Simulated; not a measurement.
# H8La2Ga2, PBE: a self-consistent calculation at fixed positions

Program: an electronic-structure code (development build), plane waves with its own PAW datasets. The cell is a known structure type with other elements put in, at an estimated volume. It was generated, and needn't be a real material.

## Input

Lengths are in Å, energies in eV and positions fractional. Keys for the starting density, mixing and convergence are left out.

```yaml
crystal:
  lattice:
    - [3.687049, 3.389694, 0.0]
    - [3.687049, -3.389694, 0.0]
    - [0.0, 0.0, -7.396879]
  atoms:
    - { symbol: H, position: [0.1744, 0.1998, 0.75] }
    - { symbol: H, position: [0.8256, 0.8002, 0.25] }
    - { symbol: H, position: [0.1998, 0.1744, 0.25] }
    - { symbol: H, position: [0.8002, 0.8256, 0.75] }
    - { symbol: H, position: [0.6911, 0.3089, 0.572] }
    - { symbol: H, position: [0.3089, 0.6911, 0.072] }
    - { symbol: H, position: [0.3089, 0.6911, 0.428] }
    - { symbol: H, position: [0.6911, 0.3089, 0.928] }
    - { symbol: La, position: [0.3534, 0.6466, 0.75] }
    - { symbol: La, position: [0.6466, 0.3534, 0.25] }
    - { symbol: Ga, position: [0.839, 0.161, 0.75] }
    - { symbol: Ga, position: [0.161, 0.839, 0.25] }
kpoints:
  mp_grid: { grid: [4, 4, 3], shift: [0.5, 0.5, 0.5] }
magnetization:
  spin_polarized: false
scf:
  occupations: { method: fermi_dirac }
  lower_state_search: "off"
hamiltonian:
  pseudopotentials: { kind: paw }
  xc: pbe
basis:
  ecutwfc: 420
```

## Result

- Free energy: -20193.4068 eV per cell, -1682.7839 eV per atom (its zero depends on the PAW datasets)
- Energy extrapolated to zero smearing: -20193.2949 eV per cell
- Valence electrons: 56
- k-points at the start of the run: 12
- Spin: not polarised

Electrons near each atom are the smooth valence density's integral over a sphere (radii in Å: H 0.66, La 1.40, Ga 1.40). The spheres may overlap, only waves up to 11 Å⁻¹ are summed, and the values aren't ionic charges.

| Atom | Electrons |
|---|---|
| H 1 | 0.64 |
| H 2 | 0.64 |
| H 3 | 0.64 |
| H 4 | 0.64 |
| H 5 | 0.67 |
| H 6 | 0.67 |
| H 7 | 0.67 |
| H 8 | 0.67 |
| La 9 | 8.19 |
| La 10 | 8.19 |
| Ga 11 | 12.32 |
| Ga 12 | 12.32 |

Long-wave Fourier components of the smooth valence density, as its integral over the cell times exp(-iG·r), in electrons:

| h k l | d, Å | Re | Im |
|---|---|---|---|
| 0 1 0 | 4.991 | 3.03 | 0.00 |
| 1 0 0 | 4.991 | 3.03 | 0.00 |
| 0 1 1 | 4.137 | 9.56 | 0.00 |
| 0 1 -1 | 4.137 | -9.56 | 0.00 |
| 1 0 1 | 4.137 | -9.56 | 0.00 |
| 1 0 -1 | 4.137 | 9.56 | 0.00 |
| 0 0 2 | 3.698 | -31.9 | 0.00 |
| 1 1 0 | 3.687 | 31.6 | 0.00 |
| 1 -1 0 | 3.390 | -10.1 | 0.00 |
| 1 -1 1 | 3.082 | -24.1 | 0.00 |
| 1 -1 -1 | 3.082 | 24.1 | 0.00 |
| 0 1 2 | 2.971 | -6.54 | 0.00 |
| 0 1 -2 | 2.971 | -6.54 | 0.00 |
| 1 0 2 | 2.971 | -6.54 | 0.00 |

This state isn't known to be the ground state.
